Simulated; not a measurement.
# Fe2S2, r2SCAN: a self-consistent calculation at fixed positions

Program: an electronic-structure code (development build), plane waves with its own PAW datasets. The cell is a known structure type with other elements put in, at an estimated volume. It was generated, and needn't be a real material.

## Input

Lengths are in Å, energies in eV and positions fractional. Keys for the starting density, mixing and convergence are left out.

```yaml
crystal:
  lattice:
    - [2.606739, 2.606739, 5.213478]
    - [-2.606739, 2.606739, 0.0]
    - [2.606739, 2.606739, 0.0]
  atoms:
    - { symbol: Fe, position: [0.0, 0.0, 0.0], spin: 4.0 }
    - { symbol: Fe, position: [0.5, 0.5, 0.0], spin: 4.0 }
    - { symbol: S, position: [0.0, 0.5, 0.5] }
    - { symbol: S, position: [0.5, 0.0, 0.5] }
kpoints:
  mp_grid: { grid: [4, 5, 6], shift: [0.0, 0.0, 0.0] }
magnetization:
  spin_polarized: true
scf:
  occupations: { method: tetrahedron }
hamiltonian:
  pseudopotentials: { kind: paw }
  xc: r2scan
basis:
  ecutwfc: 500
```

## Result

- Free energy: -10784.4802 eV per cell, -2696.1200 eV per atom (its zero depends on the PAW datasets)
- Valence electrons: 44
- k-points at the start of the run: 62 (the crystal's symmetry wasn't imposed)
- Spin: collinear
- Total spin moment of the cell: about 8.0 μB

Electrons near each atom are the smooth valence density's integral over a sphere (radii in Å: Fe 1.40, S 1.32). The spheres may overlap, only waves up to 11 Å⁻¹ are summed, and the values aren't ionic charges. The spin moments are the program's own, from other spheres that don't overlap.

| Atom | Electrons | Spin moment, μB |
|---|---|---|
| Fe 1 | 14.95 | 3.61 |
| Fe 2 | 14.95 | 3.61 |
| S 3 | 5.41 | 0.23 |
| S 4 | 5.41 | 0.23 |

Long-wave Fourier components of the smooth valence density, as the integral over the cell of the density times exp(-iG·r), in electrons:

| h k l | d, Å | Re | Im |
|---|---|---|---|
| 0 0 1 | 3.010 | 17.2 | 0.00 |
| 1 1 0 | 3.010 | 17.3 | 0.00 |
| 1 -1 0 | 3.010 | 17.3 | 0.00 |
| 2 0 1 | 3.010 | 17.3 | 0.00 |
| 1 1 1 | 2.607 | 24.7 | 0.00 |
| 1 -1 1 | 2.607 | 24.7 | 0.00 |
| 2 0 0 | 2.607 | 24.7 | 0.00 |
| 2 1 1 | 2.332 | 0.18 | 0.00 |
| 2 -1 1 | 2.332 | -0.18 | 0.00 |
| 2 1 0 | 2.128 | 0.12 | 0.00 |
| 2 -1 0 | 2.128 | -0.12 | 0.00 |
| 0 2 0 | 1.843 | 16.6 | 0.00 |
| 1 1 -1 | 1.843 | 16.4 | 0.00 |
| 1 -1 -1 | 1.843 | 16.4 | 0.00 |

This state isn't known to be the ground state.
